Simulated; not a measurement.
# S8Pd2P2Na2, r2SCAN: a self-consistent calculation at fixed positions

Program: an electronic-structure code (development build), plane waves with its own PAW datasets. The cell is a slab in vacuum. It was generated, and needn't be a real material.

## Input

Lengths are in Å, energies in eV and positions fractional. Keys for the starting density, mixing and convergence are left out.

```yaml
crystal:
  lattice:
    - [7.353585, 0.0, 0.0]
    - [-3.705111, -7.118999, 0.0]
    - [0.0, 0.0, 19.71602353]
  atoms:
    - { symbol: S, position: [0.149489, 0.911653, 0.52793706] }
    - { symbol: S, position: [0.238268, 0.650071, 0.37203347] }
    - { symbol: S, position: [0.946957, 0.087012, 0.62796653] }
    - { symbol: S, position: [0.608218, 0.817105, 0.46530726] }
    - { symbol: S, position: [0.712281, 0.614023, 0.58891741] }
    - { symbol: S, position: [0.382868, 0.34712, 0.43754488] }
    - { symbol: S, position: [0.838618, 0.2483, 0.37272565] }
    - { symbol: S, position: [0.165175, 0.499219, 0.51913757] }
    - { symbol: Pd, position: [0.171942, 0.225368, 0.53098067] }
    - { symbol: Pd, position: [0.547441, 0.947829, 0.37352419] }
    - { symbol: P, position: [0.983415, 0.847467, 0.60513531] }
    - { symbol: P, position: [0.346111, 0.570203, 0.45499414] }
    - { symbol: Na, position: [0.84676, 0.595582, 0.44576756] }
    - { symbol: Na, position: [0.481937, 0.834217, 0.60582667] }
kpoints:
  mp_grid: { grid: [3, 3, 1], shift: [0.0, 0.0, 0.0] }
magnetization:
  spin_polarized: false
scf:
  occupations: { method: fermi_dirac }
hamiltonian:
  pseudopotentials: { kind: paw }
  xc: r2scan
basis:
  ecutwfc: 500
efield:
  axis: 3
  dipole_correction: true
  amplitude: 0.168
```

## Result

- Free energy: -25715.7498 eV per cell, -1836.8393 eV per atom (its zero depends on the PAW datasets)
- Energy extrapolated to zero smearing: -25715.5946 eV per cell
- Valence electrons: 112
- k-points at the start of the run: 5
- Spin: not polarised

Electrons near each atom are the smooth valence density's integral over a sphere (radii in Å: S 1.32, Pd 1.40, P 1.39, Na 1.40). The spheres may overlap, only waves up to 11 Å⁻¹ are summed, and the values aren't ionic charges.

| Atom | Electrons |
|---|---|
| S 1 | 5.67 |
| S 2 | 5.46 |
| S 3 | 5.37 |
| S 4 | 5.56 |
| S 5 | 5.38 |
| S 6 | 5.59 |
| S 7 | 5.07 |
| S 8 | 6.02 |
| Pd 9 | 17.47 |
| Pd 10 | 17.28 |
| P 11 | 5.44 |
| P 12 | 6.47 |
| Na 13 | 8.17 |
| Na 14 | 8.13 |

Long-wave Fourier components of the smooth valence density, as the integral over the cell of the density times exp(-iG·r), in electrons:

| h k l | d, Å | Re | Im |
|---|---|---|---|
| 0 0 1 | 19.716 | -93.9 | -8.16 |
| 0 0 2 | 9.858 | 50.6 | 9.49 |
| 0 1 0 | 7.119 | 9.93 | 8.47 |
| 0 1 1 | 6.696 | -3.89 | -4.78 |
| 0 1 -1 | 6.696 | -5.61 | -6.09 |
| 0 0 3 | 6.572 | -6.95 | -2.85 |
| 1 -1 0 | 6.544 | 3.45 | 23.6 |
| 1 0 0 | 6.523 | -4.89 | -9.16 |
| 1 -1 1 | 6.211 | -2.35 | 1.41 |
| 1 -1 -1 | 6.211 | -13.5 | -36.5 |
| 1 0 1 | 6.193 | 5.79 | 23.6 |
| 1 0 -1 | 6.193 | -2.34 | -1.48 |
| 0 1 2 | 5.771 | -8.90 | -4.91 |
| 0 1 -2 | 5.771 | -5.08 | 0.61 |

This state isn't known to be the ground state.
